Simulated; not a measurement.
# Ga3Mg3Bi3, a composed functional: a self-consistent calculation at fixed positions

Program: an electronic-structure code (development build), plane waves with its own PAW datasets. The cell is a known structure type with other elements put in, at an estimated volume. It was generated, and needn't be a real material.

## Input

Lengths are in Å, energies in eV and positions fractional. Keys for the starting density, mixing and convergence are left out.

```yaml
crystal:
  lattice:
    - [7.612872, 0.0, 0.0]
    - [-3.806436, 6.592945, 0.0]
    - [0.0, 0.0, 4.602573]
  atoms:
    - { symbol: Ga, position: [0.3333, 0.6667, 0.5] }
    - { symbol: Ga, position: [0.6667, 0.3333, 0.5] }
    - { symbol: Ga, position: [0.0, 0.0, 0.0] }
    - { symbol: Mg, position: [0.2415, 0.0, 0.5] }
    - { symbol: Mg, position: [0.7585, 0.7585, 0.5] }
    - { symbol: Mg, position: [0.0, 0.2415, 0.5] }
    - { symbol: Bi, position: [0.57829, 0.0, 0.0] }
    - { symbol: Bi, position: [0.42171, 0.42171, 0.0] }
    - { symbol: Bi, position: [0.0, 0.57829, 0.0] }
kpoints:
  mp_grid: { grid: [3, 3, 4], shift: [0.0, 0.0, 0.0] }
magnetization:
  spin_polarized: false
scf:
  occupations: { method: gaussian, width: 0.0105 }
  lower_state_search: "off"
hamiltonian:
  pseudopotentials: { kind: paw }
  xc:
    exchange: { pbe: { weight: 1.0, kappa: 0.917, mu: 0.2419 } }
    correlation: pbe
basis:
  ecutwfc: 420
```

## Result

- Free energy: -54484.8591 eV per cell, -6053.8732 eV per atom (its zero depends on the PAW datasets)
- Energy extrapolated to zero smearing: -54484.8582 eV per cell
- Valence electrons: 114
- k-points at the start of the run: 12
- Spin: not polarised

Electrons near each atom are the smooth valence density's integral over a sphere (radii in Å: Ga 1.40, Mg 1.40, Bi 1.40). The spheres may overlap, only waves up to 11 Å⁻¹ are summed, and the values aren't ionic charges.

| Atom | Electrons |
|---|---|
| Ga 1 | 11.81 |
| Ga 2 | 11.81 |
| Ga 3 | 11.88 |
| Mg 4 | 8.80 |
| Mg 5 | 8.80 |
| Mg 6 | 8.80 |
| Bi 7 | 12.75 |
| Bi 8 | 12.75 |
| Bi 9 | 12.75 |

Long-wave Fourier components of the smooth valence density, as its integral over the cell times exp(-iG·r), in electrons:

| h k l | d, Å | Re | Im |
|---|---|---|---|
| 1 0 0 | 6.593 | 0.19 | 0.00 |
| 0 1 0 | 6.593 | 0.19 | 0.00 |
| 1 -1 0 | 6.593 | 0.18 | 0.00 |
| 0 0 1 | 4.603 | -2.52 | 0.00 |
| 1 1 0 | 3.806 | 11.8 | 2.78 |
| 2 -1 0 | 3.806 | 11.8 | -2.78 |
| 1 -2 0 | 3.806 | 11.8 | 2.78 |
| 0 1 1 | 3.774 | 4.29 | 0.00 |
| 0 1 -1 | 3.774 | 4.29 | 0.00 |
| 1 0 1 | 3.774 | 4.29 | 0.00 |
| 1 0 -1 | 3.774 | 4.29 | 0.00 |
| 1 -1 1 | 3.774 | 4.30 | 0.00 |
| 1 -1 -1 | 3.774 | 4.30 | 0.00 |
| 2 0 0 | 3.296 | 11.1 | 0.00 |

This state isn't known to be the ground state.
